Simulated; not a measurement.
# La2Be2Ge6, PBE: a self-consistent calculation at fixed positions

Program: an electronic-structure code (development build), plane waves with its own PAW datasets. The cell is a known structure type with other elements put in, at an estimated volume. It was generated, and needn't be a real material.

## Input

Lengths are in Å, energies in eV and positions fractional. Keys for the starting density, mixing and convergence are left out.

```yaml
crystal:
  lattice:
    - [3.093077, 5.357362, 0.0]
    - [-3.093077, 5.357362, 0.0]
    - [0.0, 0.0, 5.752751]
  atoms:
    - { symbol: La, position: [0.3333, 0.3334, 0.75] }
    - { symbol: La, position: [0.6666, 0.6667, 0.25] }
    - { symbol: Be, position: [0.0, 0.0, 0.0] }
    - { symbol: Be, position: [0.0, 0.0, 0.5] }
    - { symbol: Ge, position: [0.19335, 0.19335, 0.25] }
    - { symbol: Ge, position: [0.80665, 0.3867, 0.75] }
    - { symbol: Ge, position: [0.6133, 0.19335, 0.25] }
    - { symbol: Ge, position: [0.80665, 0.80665, 0.75] }
    - { symbol: Ge, position: [0.19335, 0.6133, 0.25] }
    - { symbol: Ge, position: [0.3867, 0.80665, 0.75] }
kpoints:
  mp_grid: { grid: [4, 4, 3], shift: [0.0, 0.0, 0.5] }
magnetization:
  spin_polarized: false
scf:
  occupations: { method: gaussian, width: 0.0177 }
  lower_state_search: "off"
hamiltonian:
  pseudopotentials: { kind: paw }
  xc: pbe
basis:
  ecutwfc: 420
```

## Result

- Free energy: -38457.1664 eV per cell, -3845.7166 eV per atom (its zero depends on the PAW datasets)
- Energy extrapolated to zero smearing: -38457.1644 eV per cell
- Valence electrons: 110
- k-points at the start of the run: 14
- Spin: not polarised

Electrons near each atom are the smooth valence density's integral over a sphere (radii in Å: La 1.40, Be 1.31, Ge 1.40). The spheres may overlap, only waves up to 11 Å⁻¹ are summed, and the values aren't ionic charges.

| Atom | Electrons |
|---|---|
| La 1 | 8.31 |
| La 2 | 8.31 |
| Be 3 | 1.72 |
| Be 4 | 1.72 |
| Ge 5 | 13.00 |
| Ge 6 | 13.00 |
| Ge 7 | 13.00 |
| Ge 8 | 13.00 |
| Ge 9 | 13.00 |
| Ge 10 | 13.00 |

Long-wave Fourier components of the smooth valence density, as its integral over the cell times exp(-iG·r), in electrons:

| h k l | d, Å | Re | Im |
|---|---|---|---|
| 0 1 0 | 5.357 | -6.49 | 0.00 |
| 1 0 0 | 5.357 | -6.49 | 0.00 |
| 1 1 0 | 5.357 | -6.49 | 0.00 |
| 0 1 1 | 3.921 | -16.9 | 0.00 |
| 0 1 -1 | 3.921 | 16.9 | 0.00 |
| 1 0 1 | 3.921 | -16.9 | 0.00 |
| 1 0 -1 | 3.921 | 16.9 | 0.00 |
| 1 1 1 | 3.921 | 16.9 | 0.00 |
| 1 1 -1 | 3.921 | -16.9 | 0.00 |
| 1 -1 0 | 3.093 | -5.41 | 0.01 |
| 1 2 0 | 3.093 | -5.41 | 0.00 |
| 2 1 0 | 3.093 | -5.41 | 0.00 |
| 0 0 2 | 2.876 | -63.0 | 0.00 |
| 0 2 0 | 2.679 | -27.2 | 0.00 |

This state isn't known to be the ground state.
